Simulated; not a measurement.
# Cs2PdCl4, PBE with spin-orbit coupling: a self-consistent calculation at fixed positions

Program: an electronic-structure code (development build), plane waves with its own PAW datasets. The cell is strained, with displaced atoms. It was generated, and needn't be a real material.

## Input

Lengths are in Å, energies in eV and positions fractional. Keys for the starting density, mixing and convergence are left out.

```yaml
crystal:
  lattice:
    - [7.461034, 0.010264, 0.003454]
    - [0.010264, 7.484243, 0.027211]
    - [0.002179, 0.01717, 4.695173]
  atoms:
    - { symbol: Cs, position: [0.989988, 0.512941, 0.502115] }
    - { symbol: Cs, position: [0.497183, 0.014665, 0.504709] }
    - { symbol: Pd, position: [0.989985, 0.989143, 0.983414], spin: 1, spin_axis: [1.0, 0.00138, 0.00046] }
    - { symbol: Cl, position: [0.231229, 0.210462, 0.975865] }
    - { symbol: Cl, position: [0.80872, 0.220214, 0.004025] }
    - { symbol: Cl, position: [0.78134, 0.788315, 0.041472] }
    - { symbol: Cl, position: [0.220555, 0.794957, 0.987177] }
kpoints:
  mp_grid: { grid: [3, 3, 4], shift: [0.0, 0.5, 0.5] }
magnetization:
  noncollinear: true
  spin_orbit: true
scf:
  occupations: { method: fermi_dirac }
hamiltonian:
  pseudopotentials: { kind: paw_fr }
  xc: pbe
total_charge: -1
basis:
  ecutwfc: 420
```

## Result

- Free energy: -22647.7116 eV per cell, -3235.3874 eV per atom (its zero depends on the PAW datasets)
- Energy extrapolated to zero smearing: -22647.6821 eV per cell
- Valence electrons: 65
- k-points at the start of the run: 36
- Spin: spinor wavefunctions
- Total spin moment of the cell: about (0.7, 0.0, 0.0) μB

Electrons near each atom are the smooth valence density's integral over a sphere (radii in Å: Cs 1.40, Pd 1.40, Cl 1.28). The spheres may overlap, only waves up to 11 Å⁻¹ are summed, and the values aren't ionic charges. The spin moments are the program's own, under a smooth weight round each atom that overlaps its neighbours', so an atom can show some of a neighbour's spin and they needn't add up to the total.

| Atom | Electrons | Spin moment (x, y, z), μB |
|---|---|---|
| Cs 1 | 6.71 | 0.00, 0.00, 0.00 |
| Cs 2 | 6.72 | 0.00, 0.00, 0.00 |
| Pd 3 | 17.73 | 0.38, 0.00, 0.00 |
| Cl 4 | 6.27 | 0.06, 0.00, 0.00 |
| Cl 5 | 6.38 | 0.06, 0.00, 0.00 |
| Cl 6 | 6.40 | 0.07, 0.00, 0.00 |
| Cl 7 | 6.35 | 0.06, 0.00, 0.00 |

Long-wave Fourier components of the smooth valence density, as its integral over the cell times exp(-iG·r), in electrons:

| h k l | d, Å | Re | Im |
|---|---|---|---|
| 0 1 0 | 7.484 | 22.7 | 0.91 |
| 1 0 0 | 7.461 | 22.1 | 0.95 |
| 1 1 0 | 5.291 | 4.02 | 1.38 |
| 1 -1 0 | 5.277 | 4.90 | -1.66 |
| 0 0 1 | 4.695 | 25.3 | 1.51 |
| 0 1 1 | 3.990 | 19.5 | 2.24 |
| 1 0 1 | 3.975 | 20.1 | 1.48 |
| 1 0 -1 | 3.972 | 15.3 | -0.99 |
| 0 1 -1 | 3.964 | 16.7 | -0.72 |
| 0 2 0 | 3.742 | 5.52 | 1.06 |
| 2 0 0 | 3.731 | 5.51 | 4.52 |
| 1 1 1 | 3.522 | 22.0 | 2.19 |
| 1 -1 -1 | 3.515 | 21.2 | 0.39 |
| 1 1 -1 | 3.502 | 20.8 | -1.43 |

This state isn't known to be the ground state.
